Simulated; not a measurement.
# GdAs, a composed functional: a self-consistent calculation at fixed positions

Program: an electronic-structure code (development build), plane waves with its own PAW datasets. The cell is a known structure type with other elements put in, then strained and with its atoms displaced. It was generated, and needn't be a real material.

## Input

Lengths are in Å, energies in eV and positions fractional. Keys for the starting density, mixing and convergence are left out.

```yaml
crystal:
  lattice:
    - [-0.021062, 3.037511, 2.982696]
    - [2.948466, -0.046319, 3.007953]
    - [2.88279, 2.997093, 0.019356]
  atoms:
    - { symbol: Gd, position: [0.012574, 0.922168, 0.026771] }
    - { symbol: As, position: [0.499669, 0.466666, 0.509737] }
kpoints:
  mp_grid: { grid: [5, 5, 5], shift: [0.5, 0.5, 0.0] }
magnetization:
  spin_polarized: false
scf:
  occupations: { method: fermi_dirac, width: 0.0394 }
  lower_state_search: "off"
hamiltonian:
  pseudopotentials: { kind: paw }
  xc:
    exchange: { pbe: { weight: 1.0, kappa: 0.482, mu: 0.223 } }
    correlation: pbe
basis:
  ecutwfc: 420
```

## Result

- Free energy: -14168.5577 eV per cell, -7084.2789 eV per atom (its zero depends on the PAW datasets)
- Energy extrapolated to zero smearing: -14168.4766 eV per cell
- Valence electrons: 33
- k-points at the start of the run: 63
- Spin: not polarised

Electrons near each atom are the smooth valence density's integral over a sphere (radii in Å: Gd 1.40, As 1.40). The spheres may overlap, only waves up to 11 Å⁻¹ are summed, and the values aren't ionic charges.

| Atom | Electrons |
|---|---|
| Gd 1 | 15.79 |
| As 2 | 14.14 |

Long-wave Fourier components of the smooth valence density, as the integral over the cell of the density times exp(-iG·r), in electrons:

| h k l | d, Å | Re | Im |
|---|---|---|---|
| 0 1 0 | 3.498 | -0.46 | 3.26 |
| 1 0 0 | 3.458 | 0.64 | -0.95 |
| 1 1 1 | 3.426 | 0.44 | 1.15 |
| 0 0 1 | 3.395 | 0.49 | -1.27 |
| 1 0 1 | 3.039 | 20.5 | -3.19 |
| 1 1 0 | 2.985 | 19.4 | 6.27 |
| 0 1 1 | 2.925 | 19.5 | 4.69 |
| 1 -1 0 | 2.139 | 13.6 | -5.49 |
| 0 1 -1 | 2.132 | 13.1 | 6.46 |
| 2 1 1 | 2.128 | 14.6 | 2.32 |
| 1 2 1 | 2.105 | 12.3 | 7.39 |
| 1 1 2 | 2.078 | 14.3 | 1.17 |
| 1 0 -1 | 2.074 | 14.3 | 1.09 |
| 1 -1 1 | 1.842 | -1.98 | -2.18 |

This state isn't known to be the ground state. Spin polarisation was switched off, and a magnetic state may lie much lower.
